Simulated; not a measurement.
# Pt4Ge4, PBE: a self-consistent calculation at fixed positions

Program: an electronic-structure code (development build), plane waves with its own PAW datasets. The cell matches entry 9008939 of the Crystallography Open Database, at 1.008 times its volume per atom.

## Input

Lengths are in Å, energies in eV and positions fractional. Keys for the starting density, mixing and convergence are left out.

```yaml
crystal:
  lattice:
    - [6.104383, 0.0, 0.0]
    - [0.0, 5.747425, 0.0]
    - [0.0, 0.0, 3.71096]
  atoms:
    - { symbol: Pt, position: [0.195, 0.01, 0.25] }
    - { symbol: Pt, position: [0.805, 0.99, 0.75] }
    - { symbol: Pt, position: [0.695, 0.49, 0.75] }
    - { symbol: Pt, position: [0.305, 0.51, 0.25] }
    - { symbol: Ge, position: [0.59, 0.195, 0.25] }
    - { symbol: Ge, position: [0.41, 0.805, 0.75] }
    - { symbol: Ge, position: [0.09, 0.305, 0.75] }
    - { symbol: Ge, position: [0.91, 0.695, 0.25] }
kpoints:
  mp_grid: { grid: [3, 3, 5], shift: [0.0, 0.0, 0.5] }
magnetization:
  spin_polarized: false
scf:
  occupations: { method: gaussian, width: 0.0842 }
  lower_state_search: "off"
hamiltonian:
  pseudopotentials: { kind: paw }
  xc: pbe
basis:
  ecutwfc: 420
```

## Result

- Free energy: -67275.5473 eV per cell, -8409.4434 eV per atom (its zero depends on the PAW datasets)
- Energy extrapolated to zero smearing: -67275.5430 eV per cell
- Valence electrons: 128
- k-points at the start of the run: 12
- Spin: not polarised

Electrons near each atom are the smooth valence density's integral over a sphere (radii in Å: Pt 1.40, Ge 1.40). The spheres may overlap, only waves up to 11 Å⁻¹ are summed, and the values aren't ionic charges.

| Atom | Electrons |
|---|---|
| Pt 1 | 17.22 |
| Pt 2 | 17.22 |
| Pt 3 | 17.22 |
| Pt 4 | 17.22 |
| Ge 5 | 13.17 |
| Ge 6 | 13.17 |
| Ge 7 | 13.17 |
| Ge 8 | 13.17 |

Long-wave Fourier components of the smooth valence density, as its integral over the cell times exp(-iG·r), in electrons:

| h k l | d, Å | Re | Im |
|---|---|---|---|
| 1 1 0 | 4.184 | 5.65 | 0.00 |
| 1 -1 0 | 4.184 | 5.65 | 0.00 |
| 1 0 1 | 3.171 | -21.6 | 0.00 |
| 1 0 -1 | 3.171 | 21.6 | 0.00 |
| 2 0 0 | 3.052 | -17.5 | 0.00 |
| 0 2 0 | 2.874 | 12.4 | 0.00 |
| 1 1 1 | 2.776 | 28.3 | 0.00 |
| 1 1 -1 | 2.776 | -28.3 | 0.00 |
| 1 -1 1 | 2.776 | -28.3 | 0.00 |
| 1 -1 -1 | 2.776 | 28.3 | 0.00 |
| 2 1 0 | 2.696 | -32.3 | 0.00 |
| 2 -1 0 | 2.696 | 32.3 | 0.00 |
| 1 2 0 | 2.600 | 7.67 | 0.00 |
| 1 -2 0 | 2.600 | -7.67 | 0.00 |

This state isn't known to be the ground state.
